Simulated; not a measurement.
# TbSb, r2SCAN: a self-consistent calculation at fixed positions

Program: an electronic-structure code (development build), plane waves with its own PAW datasets. The cell is a known structure type with other elements put in, then strained and with its atoms displaced. It was generated, and needn't be a real material.

## Input

Lengths are in Å, energies in eV and positions fractional. Keys for the starting density, mixing and convergence are left out.

```yaml
crystal:
  lattice:
    - [0.009008, 3.045985, 3.028442]
    - [3.021186, 0.00523, 3.03222]
    - [3.017544, 3.046122, 0.008871]
  atoms:
    - { symbol: Tb, position: [0.512262, 0.526582, 0.43496] }
    - { symbol: Sb, position: [0.982698, 0.90021, 0.952223] }
kpoints:
  mp_grid: { grid: [5, 5, 5], shift: [0.5, 0.0, 0.5] }
magnetization:
  spin_polarized: false
scf:
  occupations: { method: fermi_dirac }
  lower_state_search: standard
hamiltonian:
  pseudopotentials: { kind: paw }
  xc: r2scan
basis:
  ecutwfc: 500
```

## Result

- Free energy: -16451.7179 eV per cell, -8225.8590 eV per atom (its zero depends on the PAW datasets)
- Energy extrapolated to zero smearing: -16451.6954 eV per cell
- Valence electrons: 34
- k-points at the start of the run: 63
- Spin: not polarised

Electrons near each atom are the smooth valence density's integral over a sphere (radii in Å: Tb 1.40, Sb 1.40). The spheres may overlap, only waves up to 11 Å⁻¹ are summed, and the values aren't ionic charges.

| Atom | Electrons |
|---|---|
| Tb 1 | 16.94 |
| Sb 2 | 13.50 |

Long-wave Fourier components of the smooth valence density, as its integral over the cell times exp(-iG·r), in electrons:

| h k l | d, Å | Re | Im |
|---|---|---|---|
| 1 1 1 | 3.505 | -7.57 | 6.62 |
| 0 1 0 | 3.497 | -4.52 | 8.10 |
| 0 0 1 | 3.492 | -2.17 | -2.13 |
| 1 0 0 | 3.491 | -2.80 | 2.09 |
| 1 0 1 | 3.043 | 19.4 | 7.42 |
| 1 1 0 | 3.026 | 17.9 | 3.27 |
| 0 1 1 | 3.015 | 16.6 | 9.97 |
| 2 1 1 | 2.148 | 11.0 | 6.47 |
| 0 1 -1 | 2.144 | 13.0 | -2.54 |
| 1 1 2 | 2.144 | 8.52 | 10.7 |
| 1 2 1 | 2.140 | 7.77 | 6.25 |
| 1 -1 0 | 2.140 | 13.8 | -2.35 |
| 1 0 -1 | 2.131 | 13.4 | -5.05 |
| 2 1 2 | 1.835 | -5.41 | 1.93 |

This state isn't known to be the ground state.
